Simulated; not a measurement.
# RbH, Hartree-Fock: a self-consistent calculation at fixed positions

Program: an electronic-structure code (development build), plane waves with its own PAW datasets. The cell is a known structure type with other elements put in, at an estimated volume. It was generated, and needn't be a real material.

## Input

Lengths are in Å, energies in eV and positions fractional. Keys for the starting density, mixing and convergence are left out.

```yaml
crystal:
  lattice:
    - [0.0, 3.245527, 3.245527]
    - [3.245527, 0.0, 3.245527]
    - [3.245527, 3.245527, 0.0]
  atoms:
    - { symbol: Rb, position: [0.0, 0.0, 0.0] }
    - { symbol: H, position: [0.5, 0.5, 0.5] }
kpoints:
  mp_grid: { grid: [3, 3, 3], shift: [0, 0, 0] }
magnetization:
  spin_polarized: false
scf:
  occupations: { method: gaussian, width: 0.1169 }
hamiltonian:
  pseudopotentials: { kind: paw }
  xc: hf
basis:
  ecutwfc: 420
```

## Result

The hybrid ran on the mesh above. Its free energy and density were then corrected to a 5×5×5 mesh, by adding the change that a PBE run showed between the two meshes.

- Free energy: -3243.1487 eV per cell, -1621.5744 eV per atom (its zero depends on the PAW datasets)
- Valence electrons: 10
- k-points at the start of the run: 4
- Spin: not polarised

Electrons near each atom are the smooth valence density's integral over a sphere (radii in Å: Rb 1.40, H 0.66). The spheres may overlap, only waves up to 11 Å⁻¹ are summed, and the values aren't ionic charges.

| Atom | Electrons |
|---|---|
| Rb 1 | 7.43 |
| H 2 | 0.59 |

Long-wave Fourier components of the smooth valence density, as its integral over the cell times exp(-iG·r), in electrons:

| h k l | d, Å | Re | Im |
|---|---|---|---|
| 0 0 1 | 3.748 | 4.23 | 0.00 |
| 0 1 0 | 3.748 | 4.23 | 0.00 |
| 1 0 0 | 3.748 | 4.23 | 0.00 |
| 1 1 1 | 3.748 | 4.23 | 0.00 |
| 0 1 1 | 3.245 | 5.54 | 0.00 |
| 1 0 1 | 3.245 | 5.54 | 0.00 |
| 1 1 0 | 3.245 | 5.54 | 0.00 |
| 0 1 -1 | 2.295 | 3.19 | 0.00 |
| 1 0 -1 | 2.295 | 3.19 | 0.00 |
| 1 1 2 | 2.295 | 3.19 | 0.00 |
| 1 -1 0 | 2.295 | 3.19 | 0.00 |
| 1 2 1 | 2.295 | 3.19 | 0.00 |
| 2 1 1 | 2.295 | 3.19 | 0.00 |
| 0 1 2 | 1.957 | 1.32 | 0.00 |

This state isn't known to be the ground state.
